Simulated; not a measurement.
# Ta5As4, PBE: a self-consistent calculation at fixed positions

Program: an electronic-structure code (development build), plane waves with its own PAW datasets. The cell matches entry 8104117 of the Crystallography Open Database, at 0.983 times its volume per atom.

## Input

Lengths are in Å, energies in eV and positions fractional. Keys for the starting density, mixing and convergence are left out.

```yaml
crystal:
  lattice:
    - [0.0, 0.0, 3.410241]
    - [4.871098, -4.871098, 1.705121]
    - [4.871098, 4.871098, -1.705121]
  atoms:
    - { symbol: Ta, position: [0.0, 0.0, 0.0] }
    - { symbol: As, position: [0.284, 0.7678, 0.3358] }
    - { symbol: As, position: [0.0518, 0.6642, 0.7678] }
    - { symbol: As, position: [0.716, 0.2322, 0.6642] }
    - { symbol: As, position: [0.9482, 0.3358, 0.2322] }
    - { symbol: Ta, position: [0.3682, 0.9368, 0.6732] }
    - { symbol: Ta, position: [0.305, 0.3268, 0.9368] }
    - { symbol: Ta, position: [0.6318, 0.0632, 0.3268] }
    - { symbol: Ta, position: [0.695, 0.6732, 0.0632] }
kpoints:
  mp_grid: { grid: [6, 3, 3], shift: [0.0, 0.5, 0.5] }
magnetization:
  spin_polarized: false
scf:
  occupations: { method: fermi_dirac }
  lower_state_search: "off"
hamiltonian:
  pseudopotentials: { kind: paw }
  xc: pbe
basis:
  ecutwfc: 420
```

## Result

- Free energy: -69090.3620 eV per cell, -7676.7069 eV per atom (its zero depends on the PAW datasets)
- Energy extrapolated to zero smearing: -69090.3037 eV per cell
- Valence electrons: 125
- k-points at the start of the run: 28
- Spin: not polarised

Electrons near each atom are the smooth valence density's integral over a sphere (radii in Å: Ta 1.40, As 1.40). The spheres may overlap, only waves up to 11 Å⁻¹ are summed, and the values aren't ionic charges.

| Atom | Electrons |
|---|---|
| Ta 1 | 11.49 |
| As 2 | 14.43 |
| As 3 | 14.43 |
| As 4 | 14.43 |
| As 5 | 14.43 |
| Ta 6 | 11.41 |
| Ta 7 | 11.41 |
| Ta 8 | 11.41 |
| Ta 9 | 11.41 |

Long-wave Fourier components of the smooth valence density, as its integral over the cell times exp(-iG·r), in electrons:

| h k l | d, Å | Re | Im |
|---|---|---|---|
| 0 0 1 | 6.889 | 10.5 | 0.00 |
| 0 1 0 | 6.889 | 10.5 | 0.00 |
| 0 1 -1 | 4.871 | -9.79 | 0.00 |
| 0 1 1 | 4.871 | -9.79 | 0.00 |
| 0 0 2 | 3.444 | -21.9 | 0.00 |
| 0 2 0 | 3.444 | -21.9 | 0.00 |
| 1 0 0 | 3.219 | 8.08 | 0.00 |
| 1 0 -1 | 3.219 | 8.09 | 0.00 |
| 1 1 0 | 3.219 | 8.09 | 0.00 |
| 1 1 -1 | 3.219 | 8.09 | 0.00 |
| 0 1 -2 | 3.081 | 13.5 | 0.00 |
| 0 2 -1 | 3.081 | -4.49 | 0.00 |
| 0 1 2 | 3.081 | -4.49 | 0.00 |
| 0 2 1 | 3.081 | 13.5 | 0.00 |

This state isn't known to be the ground state.
